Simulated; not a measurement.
# SbO6EuBa2F, PBE: a self-consistent calculation at fixed positions

Program: an electronic-structure code (development build), plane waves with its own PAW datasets. The cell is a crystal's, with a point defect. It was generated, and needn't be a real material.

## Input

Lengths are in Å, energies in eV and positions fractional. Keys for the starting density, mixing and convergence are left out.

```yaml
crystal:
  lattice:
    - [-0.032457, 4.460755, 4.448413]
    - [4.483332, -0.053609, 4.469564]
    - [4.418034, 4.416609, 0.011689]
  atoms:
    - { symbol: Sb, position: [0.008037, 0.99284, 0.000248] }
    - { symbol: O, position: [0.761877, 0.227983, 0.242062] }
    - { symbol: O, position: [0.240754, 0.755278, 0.249155] }
    - { symbol: O, position: [0.239354, 0.758964, 0.76908] }
    - { symbol: O, position: [0.746832, 0.250686, 0.761338] }
    - { symbol: O, position: [0.23544, 0.24419, 0.766315] }
    - { symbol: O, position: [0.761676, 0.76821, 0.239459] }
    - { symbol: Eu, position: [0.478751, 0.495484, 0.521341] }
    - { symbol: Ba, position: [0.237467, 0.251865, 0.251531] }
    - { symbol: Ba, position: [0.745456, 0.747861, 0.737015] }
    - { symbol: F, position: [0.694057, 0.943831, 0.271681] }
kpoints:
  mp_grid: { grid: [4, 4, 4], shift: [0.5, 0.0, 0.5] }
magnetization:
  spin_polarized: false
scf:
  occupations: { method: fermi_dirac }
  lower_state_search: "off"
hamiltonian:
  pseudopotentials: { kind: paw }
  xc: pbe
basis:
  ecutwfc: 420
```

## Result

- Free energy: -31352.2577 eV per cell, -2850.2052 eV per atom (its zero depends on the PAW datasets)
- Energy extrapolated to zero smearing: -31351.8479 eV per cell
- Valence electrons: 95
- k-points at the start of the run: 32
- Spin: not polarised

Electrons near each atom are the smooth valence density's integral over a sphere (radii in Å: Sb 1.40, O 0.95, Eu 1.40, Ba 1.40, F 0.96). The spheres may overlap, only waves up to 11 Å⁻¹ are summed, and the values aren't ionic charges.

| Atom | Electrons |
|---|---|
| Sb 1 | 13.59 |
| O 2 | 5.63 |
| O 3 | 5.61 |
| O 4 | 5.64 |
| O 5 | 5.59 |
| O 6 | 5.64 |
| O 7 | 7.04 |
| Eu 8 | 14.95 |
| Ba 9 | 7.31 |
| Ba 10 | 7.31 |
| F 11 | 7.91 |

Long-wave Fourier components of the smooth valence density, as its integral over the cell times exp(-iG·r), in electrons:

| h k l | d, Å | Re | Im |
|---|---|---|---|
| 0 1 0 | 5.206 | 6.18 | 2.02 |
| 1 0 0 | 5.173 | -1.33 | 3.34 |
| 1 1 1 | 5.123 | 6.66 | 2.64 |
| 0 0 1 | 5.105 | -0.54 | -4.29 |
| 0 1 1 | 4.466 | 24.2 | -8.35 |
| 1 0 1 | 4.465 | 28.8 | -0.94 |
| 1 1 0 | 4.453 | 19.5 | 6.84 |
| 1 -1 0 | 3.193 | 17.3 | 6.20 |
| 1 2 1 | 3.165 | 20.9 | 5.80 |
| 0 1 -1 | 3.156 | 14.8 | 7.23 |
| 2 1 1 | 3.150 | 13.0 | 5.47 |
| 1 0 -1 | 3.142 | 12.4 | -0.02 |
| 1 1 2 | 3.123 | 19.1 | -4.88 |
| 0 2 1 | 2.715 | 0.18 | -2.87 |

This state isn't known to be the ground state.
